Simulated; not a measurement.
# O8InMo2Rb, BLYP with spin-orbit coupling: a self-consistent calculation at fixed positions

Program: an electronic-structure code (development build), plane waves with its own PAW datasets. The cell is a known structure type with other elements put in, at an estimated volume. It was generated, and needn't be a real material.

## Input

Lengths are in Å, energies in eV and positions fractional. Keys for the starting density, mixing and convergence are left out.

```yaml
crystal:
  lattice:
    - [5.893363, 0.0, 0.0]
    - [-2.946681, 5.103804, 0.0]
    - [0.0, 0.0, 7.667426]
  atoms:
    - { symbol: O, position: [0.3333, 0.6667, 0.5] }
    - { symbol: O, position: [0.6667, 0.3333, 0.5] }
    - { symbol: In, position: [0.0, 0.0, 0.0] }
    - { symbol: Mo, position: [0.3333, 0.6667, 0.244] }
    - { symbol: Mo, position: [0.6667, 0.3333, 0.756] }
    - { symbol: O, position: [0.16, 0.84, 0.19] }
    - { symbol: O, position: [0.16, 0.32, 0.19] }
    - { symbol: O, position: [0.68, 0.84, 0.19] }
    - { symbol: O, position: [0.84, 0.16, 0.81] }
    - { symbol: O, position: [0.32, 0.16, 0.81] }
    - { symbol: O, position: [0.84, 0.68, 0.81] }
    - { symbol: Rb, position: [0.0, 0.0, 0.5] }
kpoints:
  mp_grid: { grid: [4, 4, 3], shift: [0.0, 0.0, 0.0] }
magnetization:
  noncollinear: true
  spin_orbit: true
scf:
  occupations: { method: fermi_dirac, width: 0.1495 }
hamiltonian:
  pseudopotentials: { kind: paw_fr }
  xc: blyp
basis:
  ecutwfc: 420
```

## Result

- Free energy: -23395.0479 eV per cell, -1949.5873 eV per atom (its zero depends on the PAW datasets)
- Energy extrapolated to zero smearing: -23395.0473 eV per cell
- Valence electrons: 98
- k-points at the start of the run: 17
- Spin: spinor wavefunctions, with every site's spin moment under 0.01 μB

Electrons near each atom are the smooth valence density's integral over a sphere (radii in Å: O 0.95, In 1.40, Mo 1.40, Rb 1.40). The spheres may overlap, only waves up to 11 Å⁻¹ are summed, and the values aren't ionic charges.

| Atom | Electrons |
|---|---|
| O 1 | 5.47 |
| O 2 | 5.47 |
| In 3 | 11.43 |
| Mo 4 | 13.56 |
| Mo 5 | 13.56 |
| O 6 | 5.71 |
| O 7 | 5.71 |
| O 8 | 5.71 |
| O 9 | 5.71 |
| O 10 | 5.71 |
| O 11 | 5.71 |
| Rb 12 | 7.47 |

Long-wave Fourier components of the smooth valence density, as its integral over the cell times exp(-iG·r), in electrons:

| h k l | d, Å | Re | Im |
|---|---|---|---|
| 0 0 1 | 7.667 | 5.71 | 0.00 |
| 0 1 0 | 5.104 | 7.63 | 0.00 |
| 1 0 0 | 5.104 | 7.63 | 0.00 |
| 1 -1 0 | 5.104 | 7.62 | 0.00 |
| 1 0 1 | 4.249 | -13.6 | 0.00 |
| 1 0 -1 | 4.249 | 35.4 | 0.00 |
| 0 1 1 | 4.249 | 35.4 | 0.00 |
| 0 1 -1 | 4.249 | -13.6 | 0.00 |
| 1 -1 1 | 4.249 | 35.4 | 0.00 |
| 1 -1 -1 | 4.249 | -13.6 | 0.00 |
| 0 0 2 | 3.834 | -16.1 | 0.00 |
| 0 1 2 | 3.065 | 16.6 | 0.00 |
| 0 1 -2 | 3.065 | 4.85 | 0.00 |
| 1 0 2 | 3.065 | 4.85 | 0.00 |

This state isn't known to be the ground state.
